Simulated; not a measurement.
# PbNiF6Ir, a composed functional: a self-consistent calculation at fixed positions

Program: an electronic-structure code (development build), plane waves with its own PAW datasets. The cell is a crystal's, with a point defect. It was generated, and needn't be a real material.

## Input

Lengths are in Å, energies in eV and positions fractional. Keys for the starting density, mixing and convergence are left out.

```yaml
crystal:
  lattice:
    - [2.687694, 4.646111, 0.010026]
    - [-2.687444, 4.645967, 0.007603]
    - [0.002086, -3.088239, 4.800696]
  atoms:
    - { symbol: Pb, position: [0.472673, 0.421555, 0.423261] }
    - { symbol: Ni, position: [0.970282, 0.992119, 0.987908] }
    - { symbol: F, position: [0.247945, 0.594923, 0.786052] }
    - { symbol: F, position: [0.866353, 0.239076, 0.729189] }
    - { symbol: F, position: [0.598289, 0.93205, 0.783963] }
    - { symbol: F, position: [0.748701, 0.368525, 0.185053] }
    - { symbol: F, position: [0.114109, 0.756449, 0.255384] }
    - { symbol: F, position: [0.351615, 0.113376, 0.252516] }
    - { symbol: Ir, position: [0.85564, 0.818742, 0.399118] }
kpoints:
  mp_grid: { grid: [4, 4, 4], shift: [0.5, 0.5, 0.0] }
magnetization:
  spin_polarized: false
scf:
  occupations: { method: fermi_dirac }
  lower_state_search: "off"
hamiltonian:
  pseudopotentials: { kind: paw }
  xc:
    exchange: { pbe: { weight: 1.0, kappa: 0.511, mu: 0.2666 } }
    correlation: lyp
total_charge: -1
basis:
  ecutwfc: 420
```

## Result

- Free energy: -34615.2072 eV per cell, -3846.1341 eV per atom (its zero depends on the PAW datasets)
- Energy extrapolated to zero smearing: -34615.0551 eV per cell
- Valence electrons: 92
- k-points at the start of the run: 32
- Spin: not polarised

Electrons near each atom are the smooth valence density's integral over a sphere (radii in Å: Pb 1.40, Ni 1.38, F 0.96, Ir 1.40). The spheres may overlap, only waves up to 11 Å⁻¹ are summed, and the values aren't ionic charges.

| Atom | Electrons |
|---|---|
| Pb 1 | 12.87 |
| Ni 2 | 17.98 |
| F 3 | 6.69 |
| F 4 | 6.75 |
| F 5 | 6.69 |
| F 6 | 6.73 |
| F 7 | 6.98 |
| F 8 | 6.94 |
| Ir 9 | 16.39 |

Long-wave Fourier components of the smooth valence density, as its integral over the cell times exp(-iG·r), in electrons:

| h k l | d, Å | Re | Im |
|---|---|---|---|
| 0 0 1 | 4.806 | -0.22 | -11.2 |
| 1 0 0 | 4.431 | 13.4 | 10.6 |
| 0 1 0 | 4.429 | 13.7 | 5.35 |
| 1 1 -1 | 4.417 | 7.14 | -11.8 |
| 1 1 0 | 3.912 | 21.2 | 21.5 |
| 0 1 -1 | 3.907 | 13.8 | -5.81 |
| 1 0 -1 | 3.905 | 15.3 | -1.37 |
| 1 0 1 | 2.853 | 12.1 | -1.87 |
| 0 1 1 | 2.851 | 16.0 | -1.86 |
| 1 1 -2 | 2.843 | 29.7 | 8.35 |
| 1 -1 0 | 2.688 | 12.0 | -2.56 |
| 2 1 -1 | 2.684 | 12.6 | -2.60 |
| 1 2 -1 | 2.684 | 8.62 | 0.83 |
| 1 1 1 | 2.454 | 14.4 | -5.33 |

This state isn't known to be the ground state.
